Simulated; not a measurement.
# LaO3Co, PBEsol with spin-orbit coupling: a self-consistent calculation at fixed positions

Program: an electronic-structure code (development build), plane waves with its own PAW datasets. The cell is a crystal's, with a point defect. It was generated, and needn't be a real material.

## Input

Lengths are in Å, energies in eV and positions fractional. Keys for the starting density, mixing and convergence are left out.

```yaml
crystal:
  lattice:
    - [3.683086, 0.014679, -0.066554]
    - [0.014679, 3.734053, -0.040583]
    - [-0.066554, -0.040583, 3.777396]
  atoms:
    - { symbol: La, position: [0.007784, 0.988744, 0.039388] }
    - { symbol: O, position: [0.52078, 0.522539, 0.545424] }
    - { symbol: O, position: [0.491232, 0.534955, 0.042884] }
    - { symbol: O, position: [0.95948, 0.485072, 0.466497] }
    - { symbol: Co, position: [0.520573, 0.010088, 0.510406], spin: 3, spin_axis: [-0.01762, -0.01074, 0.99979] }
kpoints:
  mp_grid: { grid: [5, 5, 5], shift: [0.5, 0.0, 0.0] }
magnetization:
  noncollinear: true
  spin_orbit: true
scf:
  occupations: { method: fermi_dirac }
hamiltonian:
  pseudopotentials: { kind: paw_fr }
  xc: pbesol
basis:
  ecutwfc: 420
```

## Result

- Free energy: -12936.9236 eV per cell, -2587.3847 eV per atom (its zero depends on the PAW datasets)
- Energy extrapolated to zero smearing: -12936.8738 eV per cell
- Valence electrons: 46
- k-points at the start of the run: 125
- Spin: spinor wavefunctions
- Total spin moment of the cell: about (0.0, -0.6, 0.7) μB

Electrons near each atom are the smooth valence density's integral over a sphere (radii in Å: La 1.40, O 0.95, Co 1.39). The spheres may overlap, only waves up to 11 Å⁻¹ are summed, and the values aren't ionic charges. The spin moments are the program's own, under a smooth weight round each atom that overlaps its neighbours', so an atom can show some of a neighbour's spin and they needn't add up to the total.

| Atom | Electrons | Spin moment (x, y, z), μB |
|---|---|---|
| La 1 | 8.53 | 0.00, 0.01, -0.01 |
| O 2 | 5.58 | 0.00, -0.11, 0.11 |
| O 3 | 5.55 | 0.00, -0.05, 0.06 |
| O 4 | 5.57 | 0.00, -0.01, 0.01 |
| Co 5 | 17.47 | -0.02, -0.54, 0.58 |

Long-wave Fourier components of the smooth valence density, as its integral over the cell times exp(-iG·r), in electrons:

| h k l | d, Å | Re | Im |
|---|---|---|---|
| 0 0 1 | 3.775 | -13.0 | -1.49 |
| 0 1 0 | 3.733 | 5.04 | 0.82 |
| 1 0 0 | 3.681 | -13.0 | 3.02 |
| 1 0 -1 | 2.684 | 11.0 | -0.90 |
| 0 1 -1 | 2.683 | -5.03 | 0.91 |
| 1 1 0 | 2.631 | -4.54 | -0.70 |
| 0 1 1 | 2.627 | -4.91 | 2.41 |
| 1 -1 0 | 2.612 | -4.92 | 0.97 |
| 1 0 1 | 2.590 | 10.4 | -5.54 |
| 1 1 -1 | 2.201 | 15.7 | -0.07 |
| 1 -1 -1 | 2.158 | 15.2 | 0.77 |
| 1 -1 1 | 2.138 | 15.0 | 0.03 |
| 1 1 1 | 2.119 | 14.5 | -1.00 |
| 0 0 2 | 1.887 | 17.1 | -3.54 |

This state isn't known to be the ground state.
